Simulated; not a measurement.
# Bi2P2, HSE06: a self-consistent calculation at fixed positions

Program: an electronic-structure code (development build), plane waves with its own PAW datasets. The cell is a known structure type with other elements put in, then strained and with its atoms displaced. It was generated, and needn't be a real material.

## Input

Lengths are in Å, energies in eV and positions fractional. Keys for the starting density, mixing and convergence are left out.

```yaml
crystal:
  lattice:
    - [1.78219, 3.172207, 0.001019]
    - [-1.834247, 3.202262, 0.053122]
    - [-0.101911, 0.06114, 7.186553]
  atoms:
    - { symbol: Bi, position: [0.014041, 0.994434, 0.998416] }
    - { symbol: Bi, position: [0.017669, 0.025093, 0.4906] }
    - { symbol: P, position: [0.364246, 0.329452, 0.267671] }
    - { symbol: P, position: [0.652881, 0.667623, 0.750406] }
kpoints:
  mp_grid: { grid: [4, 3, 2], shift: [0, 0, 0] }
magnetization:
  spin_polarized: false
scf:
  occupations: { method: cold, width: 0.2215 }
hamiltonian:
  pseudopotentials: { kind: paw }
  xc: hse06
basis:
  ecutwfc: 420
```

## Result

The hybrid ran on the mesh above. Its free energy and density were then corrected to a 6×6×3 mesh, by adding the change that a PBE run showed between the two meshes.

- Free energy: -26310.8241 eV per cell, -6577.7060 eV per atom (its zero depends on the PAW datasets)
- Valence electrons: 40
- k-points at the start of the run: 14
- Spin: not polarised

Electrons near each atom are the smooth valence density's integral over a sphere (radii in Å: Bi 1.40, P 1.39). The spheres may overlap, only waves up to 11 Å⁻¹ are summed, and the values aren't ionic charges.

| Atom | Electrons |
|---|---|
| Bi 1 | 12.85 |
| Bi 2 | 12.95 |
| P 3 | 4.68 |
| P 4 | 4.59 |

Long-wave Fourier components of the smooth valence density, as its integral over the cell times exp(-iG·r), in electrons:

| h k l | d, Å | Re | Im |
|---|---|---|---|
| 0 0 1 | 7.184 | -0.43 | -0.60 |
| 0 0 2 | 3.592 | 13.6 | 1.86 |
| 1 1 0 | 3.187 | 14.9 | -2.57 |
| 0 1 0 | 3.166 | 14.6 | -1.02 |
| 1 0 0 | 3.123 | 13.9 | -1.50 |
| 0 1 1 | 2.933 | -2.86 | 1.24 |
| 1 1 1 | 2.931 | 3.35 | 0.93 |
| 1 1 -1 | 2.895 | -2.59 | 1.90 |
| 1 0 -1 | 2.881 | 2.75 | 0.56 |
| 0 1 -1 | 2.863 | 3.04 | 1.99 |
| 1 0 1 | 2.847 | -2.39 | 0.08 |
| 0 1 2 | 2.415 | 13.1 | -0.05 |
| 1 1 2 | 2.404 | 12.4 | -1.21 |
| 0 0 3 | 2.394 | 0.38 | -0.93 |

This state isn't known to be the ground state.
